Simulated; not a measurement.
# Sr2SSn3Ni, r2SCAN: a self-consistent calculation at fixed positions

Program: an electronic-structure code (development build), plane waves with its own PAW datasets. The cell is a stack of two films. It was generated, and needn't be a real material.

## Input

Lengths are in Å, energies in eV and positions fractional. Keys for the starting density, mixing and convergence are left out.

```yaml
crystal:
  lattice:
    - [4.621897, 0.044411, -0.100641]
    - [0.044411, 4.393074, 0.036838]
    - [-0.204568, 0.074878, 9.471352]
  atoms:
    - { symbol: Sr, position: [0.570359, 0.016775, 0.104965] }
    - { symbol: S, position: [0.05098, 0.986901, 0.239531] }
    - { symbol: Sn, position: [0.382565, 0.116253, 0.43839] }
    - { symbol: Sn, position: [0.922436, 0.595516, 0.436121] }
    - { symbol: Sn, position: [0.354607, 0.638236, 0.840646] }
    - { symbol: Ni, position: [0.403066, 0.599017, 0.572477] }
    - { symbol: Sr, position: [0.908797, 0.105281, 0.761407] }
kpoints:
  mp_grid: { grid: [4, 4, 2], shift: [0.0, 0.5, 0.0] }
magnetization:
  spin_polarized: false
scf:
  occupations: { method: cold, width: 0.0321 }
  lower_state_search: "off"
hamiltonian:
  pseudopotentials: { kind: paw }
  xc: r2scan
basis:
  ecutwfc: 500
```

## Result

- Free energy: -31979.3615 eV per cell, -4568.4802 eV per atom (its zero depends on the PAW datasets)
- Energy extrapolated to zero smearing: -31979.3609 eV per cell
- Valence electrons: 86
- k-points at the start of the run: 16
- Spin: not polarised

Electrons near each atom are the smooth valence density's integral over a sphere (radii in Å: Sr 1.40, S 1.32, Sn 1.40, Ni 1.38). The spheres may overlap, only waves up to 11 Å⁻¹ are summed, and the values aren't ionic charges.

| Atom | Electrons |
|---|---|
| Sr 1 | 8.16 |
| S 2 | 5.54 |
| Sn 3 | 12.39 |
| Sn 4 | 12.25 |
| Sn 5 | 12.38 |
| Ni 6 | 17.72 |
| Sr 7 | 8.06 |

Long-wave Fourier components of the smooth valence density, as its integral over the cell times exp(-iG·r), in electrons:

| h k l | d, Å | Re | Im |
|---|---|---|---|
| 0 0 1 | 9.464 | -24.6 | 6.70 |
| 0 0 2 | 4.732 | 11.1 | 6.61 |
| 1 0 0 | 4.618 | -14.5 | -14.8 |
| 0 1 0 | 4.392 | -4.69 | 11.9 |
| 1 0 -1 | 4.223 | -4.27 | 14.4 |
| 1 0 1 | 4.081 | 9.98 | 1.05 |
| 0 1 1 | 4.010 | 6.63 | -17.0 |
| 0 1 -1 | 3.958 | 20.8 | 9.77 |
| 1 0 -2 | 3.379 | -15.5 | -14.9 |
| 0 1 2 | 3.247 | -9.88 | 2.86 |
| 1 0 2 | 3.235 | -9.89 | 5.05 |
| 1 1 0 | 3.215 | 9.05 | 2.62 |
| 0 1 -2 | 3.192 | -11.7 | 5.68 |
| 0 0 3 | 3.155 | -21.3 | -7.24 |

This state isn't known to be the ground state.
